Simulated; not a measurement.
# Be3C2, r2SCAN0: a self-consistent calculation at fixed positions

Program: an electronic-structure code (development build), plane waves with its own PAW datasets. The cell is a crystal's, with a point defect. It was generated, and needn't be a real material.

## Input

Lengths are in Å, energies in eV and positions fractional. Keys for the starting density, mixing and convergence are left out.

```yaml
crystal:
  lattice:
    - [-2.123553, -0.148392, 2.172523]
    - [2.024817, -0.025341, 2.073787]
    - [0.123051, 4.273991, -0.173733]
  atoms:
    - { symbol: Be, position: [0.003103, 0.527695, 0.265464] }
    - { symbol: Be, position: [0.491197, 0.985904, 0.785345] }
    - { symbol: Be, position: [0.447465, 0.963898, 0.269471] }
    - { symbol: C, position: [0.991983, 0.999148, 0.974382] }
    - { symbol: C, position: [0.491676, 0.501024, 0.516905] }
kpoints:
  mp_grid: { grid: [4, 4, 3], shift: [0, 0, 0] }
magnetization:
  spin_polarized: false
scf:
  occupations: { method: fermi_dirac }
hamiltonian:
  pseudopotentials: { kind: paw }
  xc: r2scan0
basis:
  ecutwfc: 500
```

## Result

The hybrid ran on the mesh above. Its free energy and density were then corrected to a 6×6×4 mesh, by adding the change that an r2SCAN run showed between the two meshes.

- Free energy: -779.4503 eV per cell, -155.8901 eV per atom (its zero depends on the PAW datasets)
- Valence electrons: 14
- k-points at the start of the run: 26
- Spin: not polarised

Electrons near each atom are the smooth valence density's integral over a sphere (radii in Å: Be 1.31, C 1.06). The spheres may overlap, only waves up to 11 Å⁻¹ are summed, and the values aren't ionic charges.

| Atom | Electrons |
|---|---|
| Be 1 | 3.07 |
| Be 2 | 3.34 |
| Be 3 | 3.42 |
| C 4 | 3.89 |
| C 5 | 3.95 |

Long-wave Fourier components of the smooth valence density, as its integral over the cell times exp(-iG·r), in electrons:

| h k l | d, Å | Re | Im |
|---|---|---|---|
| 0 0 1 | 4.258 | -0.06 | -0.23 |
| 1 0 0 | 3.026 | -0.63 | -0.30 |
| 0 1 0 | 2.897 | 0.56 | 0.34 |
| 1 0 -1 | 2.589 | 4.09 | 0.50 |
| 0 1 -1 | 2.413 | 3.51 | -0.41 |
| 0 1 1 | 2.378 | 3.64 | 0.36 |
| 1 0 1 | 2.361 | 3.18 | 0.08 |
| 0 0 2 | 2.129 | 2.23 | 0.35 |
| 1 1 0 | 2.116 | 2.33 | 0.09 |
| 1 -1 0 | 2.070 | 2.21 | 0.16 |
| 1 1 -1 | 1.958 | 0.03 | -0.30 |
| 1 -1 -1 | 1.904 | 0.07 | -0.38 |
| 1 1 1 | 1.838 | -0.06 | 0.24 |
| 1 0 -2 | 1.827 | -0.04 | -0.39 |

This state isn't known to be the ground state.
